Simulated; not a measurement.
# As4Hg2O12, PBEsol: a self-consistent calculation at fixed positions

Program: an electronic-structure code (development build), plane waves with its own PAW datasets. The cell is a crystal's, with a point defect. It was generated, and needn't be a real material.

## Input

Lengths are in Å, energies in eV and positions fractional. Keys for the starting density, mixing and convergence are left out.

```yaml
crystal:
  lattice:
    - [5.020532, -0.037512, -5.081616]
    - [-2.509946, 4.289515, 0.031917]
    - [4.942924, -0.006557, 5.006112]
  atoms:
    - { symbol: As, position: [0.028841, 0.048943, 0.001517] }
    - { symbol: Hg, position: [0.486416, 0.012668, 0.495161] }
    - { symbol: As, position: [0.411984, 0.681985, 0.905014] }
    - { symbol: Hg, position: [0.918305, 0.619705, 0.393418] }
    - { symbol: As, position: [0.092491, 0.323708, 0.564395] }
    - { symbol: As, position: [0.579992, 0.30841, 0.083276] }
    - { symbol: O, position: [0.072669, 0.998901, 0.351593] }
    - { symbol: O, position: [0.554079, 0.053192, 0.788847] }
    - { symbol: O, position: [0.321432, 0.302867, 0.596813] }
    - { symbol: O, position: [0.872004, 0.384545, 0.167651] }
    - { symbol: O, position: [0.132327, 0.572502, 0.432315] }
    - { symbol: O, position: [0.654655, 0.607556, 0.930054] }
    - { symbol: O, position: [0.173819, 0.612753, 0.85848] }
    - { symbol: O, position: [0.632425, 0.559261, 0.344798] }
    - { symbol: O, position: [0.469499, 0.994316, 0.142556] }
    - { symbol: O, position: [0.012198, 0.020611, 0.629927] }
    - { symbol: O, position: [0.352941, 0.344018, 0.05562] }
    - { symbol: O, position: [0.855815, 0.404438, 0.532651] }
kpoints:
  mp_grid: { grid: [3, 4, 3], shift: [0.0, 0.5, 0.0] }
magnetization:
  spin_polarized: false
scf:
  occupations: { method: gaussian, width: 0.0224 }
  lower_state_search: "off"
hamiltonian:
  pseudopotentials: { kind: paw }
  xc: pbesol
basis:
  ecutwfc: 420
```

## Result

- Free energy: -53281.9902 eV per cell, -2960.1106 eV per atom (its zero depends on the PAW datasets)
- Energy extrapolated to zero smearing: -53281.9888 eV per cell
- Valence electrons: 172
- k-points at the start of the run: 18
- Spin: not polarised

Electrons near each atom are the smooth valence density's integral over a sphere (radii in Å: As 1.40, Hg 1.40, O 0.95). The spheres may overlap, only waves up to 11 Å⁻¹ are summed, and the values aren't ionic charges.

| Atom | Electrons |
|---|---|
| As 1 | 13.35 |
| Hg 2 | 18.55 |
| As 3 | 15.81 |
| Hg 4 | 22.36 |
| As 5 | 17.44 |
| As 6 | 16.46 |
| O 7 | 5.83 |
| O 8 | 5.60 |
| O 9 | 5.80 |
| O 10 | 6.24 |
| O 11 | 6.11 |
| O 12 | 5.56 |
| O 13 | 5.85 |
| O 14 | 5.75 |
| O 15 | 5.93 |
| O 16 | 5.92 |
| O 17 | 5.75 |
| O 18 | 6.03 |

Long-wave Fourier components of the smooth valence density, as the integral over the cell of the density times exp(-iG·r), in electrons:

| h k l | d, Å | Re | Im |
|---|---|---|---|
| 1 0 0 | 6.567 | -0.42 | -6.68 |
| 0 0 1 | 6.502 | -11.9 | -7.42 |
| 1 0 -1 | 5.043 | -43.6 | 6.92 |
| 1 -1 0 | 4.481 | -10.1 | -9.79 |
| 0 1 -1 | 4.435 | 2.34 | -5.96 |
| 1 -1 1 | 4.321 | -8.52 | 9.83 |
| 1 0 1 | 4.288 | -8.62 | -5.22 |
| 0 1 0 | 4.278 | -8.47 | -12.2 |
| 2 -1 0 | 3.308 | 46.8 | -3.30 |
| 2 0 0 | 3.283 | 48.5 | -4.95 |
| 1 -1 -1 | 3.272 | 45.5 | 1.45 |
| 0 1 -2 | 3.256 | 51.4 | 2.56 |
| 1 1 -1 | 3.253 | 47.8 | -2.80 |
| 0 0 2 | 3.251 | 46.1 | 6.60 |

This state isn't known to be the ground state.
